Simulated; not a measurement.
# Lu6As6O24, r2SCAN: a self-consistent calculation at fixed positions

Program: an electronic-structure code (development build), plane waves with its own PAW datasets. The cell is a slab in vacuum. It was generated, and needn't be a real material.

## Input

Lengths are in Å, energies in eV and positions fractional. Keys for the starting density, mixing and convergence are left out.

```yaml
crystal:
  lattice:
    - [5.843568, 0.0, 0.0]
    - [2.599101, 5.079701, 0.0]
    - [0.0, 0.0, 30.7404977]
  atoms:
    - { symbol: Lu, position: [0.623552, 0.175412, 0.40556969] }
    - { symbol: Lu, position: [0.159672, 0.686644, 0.56426421] }
    - { symbol: Lu, position: [0.701903, 0.185079, 0.72349179] }
    - { symbol: Lu, position: [0.094867, 0.172888, 0.32443471] }
    - { symbol: Lu, position: [0.636966, 0.682898, 0.48635345] }
    - { symbol: Lu, position: [0.17804, 0.182393, 0.64403712] }
    - { symbol: As, position: [0.606272, 0.668485, 0.32573706] }
    - { symbol: As, position: [0.145099, 0.179366, 0.485643] }
    - { symbol: As, position: [0.687109, 0.677007, 0.64419668] }
    - { symbol: As, position: [0.119983, 0.682179, 0.40514092] }
    - { symbol: As, position: [0.662371, 0.189134, 0.56369014] }
    - { symbol: As, position: [0.209418, 0.689005, 0.72295873] }
    - { symbol: O, position: [0.516103, 0.942442, 0.35497699] }
    - { symbol: O, position: [0.065529, 0.443919, 0.51554257] }
    - { symbol: O, position: [0.607645, 0.946917, 0.67386181] }
    - { symbol: O, position: [0.31383, 0.250615, 0.27718925] }
    - { symbol: O, position: [0.861002, 0.759242, 0.43457696] }
    - { symbol: O, position: [0.403597, 0.268258, 0.59488761] }
    - { symbol: O, position: [0.314257, 0.75278, 0.29760782] }
    - { symbol: O, position: [0.86536, 0.259485, 0.45665355] }
    - { symbol: O, position: [0.410245, 0.767848, 0.6151065] }
    - { symbol: O, position: [0.018824, 0.941004, 0.37777205] }
    - { symbol: O, position: [0.564575, 0.443391, 0.53602354] }
    - { symbol: O, position: [0.11484, 0.960104, 0.6944444] }
    - { symbol: O, position: [0.194498, 0.411975, 0.37669612] }
    - { symbol: O, position: [0.735074, 0.91142, 0.53541115] }
    - { symbol: O, position: [0.281427, 0.423085, 0.69466814] }
    - { symbol: O, position: [0.683868, 0.408829, 0.3550483] }
    - { symbol: O, position: [0.232938, 0.914855, 0.51467969] }
    - { symbol: O, position: [0.780566, 0.418747, 0.67249796] }
    - { symbol: O, position: [0.848313, 0.081016, 0.27650821] }
    - { symbol: O, position: [0.388532, 0.590003, 0.43573847] }
    - { symbol: O, position: [0.932614, 0.093628, 0.59497407] }
    - { symbol: O, position: [0.854669, 0.582561, 0.29769428] }
    - { symbol: O, position: [0.398952, 0.091024, 0.45685323] }
    - { symbol: O, position: [0.945811, 0.593976, 0.6158018] }
kpoints:
  mp_grid: { grid: [4, 4, 1], shift: [0.0, 0.0, 0.0] }
magnetization:
  spin_polarized: false
scf:
  occupations: { method: fermi_dirac }
  lower_state_search: "off"
hamiltonian:
  pseudopotentials: { kind: paw }
  xc: r2scan
efield:
  axis: 3
  dipole_correction: true
  amplitude: -0.287
basis:
  ecutwfc: 500
```

## Result

- Free energy: -131304.3381 eV per cell, -3647.3427 eV per atom (its zero depends on the PAW datasets)
- Energy extrapolated to zero smearing: -131304.1128 eV per cell
- Valence electrons: 384
- k-points at the start of the run: 10
- Spin: not polarised

Electrons near each atom are the smooth valence density's integral over a sphere (radii in Å: Lu 1.40, As 1.40, O 0.95). The spheres may overlap, only waves up to 11 Å⁻¹ are summed, and the values aren't ionic charges.

| Atom | Electrons |
|---|---|
| Lu 1 | 23.02 |
| Lu 2 | 23.03 |
| Lu 3 | 22.76 |
| Lu 4 | 23.06 |
| Lu 5 | 23.01 |
| Lu 6 | 23.09 |
| As 7 | 17.53 |
| As 8 | 17.54 |
| As 9 | 17.63 |
| As 10 | 17.73 |
| As 11 | 17.49 |
| As 12 | 15.84 |
| O 13 | 5.86 |
| O 14 | 5.91 |
| O 15 | 5.88 |
| O 16 | 5.24 |
| O 17 | 5.94 |
| O 18 | 5.91 |
| O 19 | 5.59 |
| O 20 | 5.81 |
| O 21 | 5.83 |
| O 22 | 6.04 |
| O 23 | 6.06 |
| O 24 | 5.94 |
| O 25 | 5.88 |
| O 26 | 5.87 |
| O 27 | 5.90 |
| O 28 | 5.96 |
| O 29 | 5.98 |
| O 30 | 6.02 |
| O 31 | 5.18 |
| O 32 | 5.85 |
| O 33 | 5.85 |
| O 34 | 5.89 |
| O 35 | 5.98 |
| O 36 | 5.96 |

Long-wave Fourier components of the smooth valence density, as its integral over the cell times exp(-iG·r), in electrons:

| h k l | d, Å | Re | Im |
|---|---|---|---|
| 0 0 1 | 30.741 | -254 | 16.2 |
| 0 0 2 | 15.370 | 18.0 | -3.34 |
| 0 0 3 | 10.247 | 80.6 | -14.2 |
| 0 0 4 | 7.685 | -16.0 | 3.65 |
| 0 0 5 | 6.148 | -45.9 | 15.6 |
| 1 0 0 | 5.202 | 3.16 | -0.82 |
| 1 0 1 | 5.129 | 2.77 | -0.68 |
| 1 0 -1 | 5.129 | -1.13 | 2.25 |
| 0 0 6 | 5.123 | 17.5 | -7.43 |
| 0 1 0 | 5.080 | 8.96 | -16.9 |
| 0 1 1 | 5.012 | -1.19 | -0.08 |
| 0 1 -1 | 5.012 | -1.41 | 1.99 |
| 1 0 2 | 4.928 | -20.9 | -4.21 |
| 1 0 -2 | 4.928 | 3.55 | 8.32 |

This state isn't known to be the ground state.
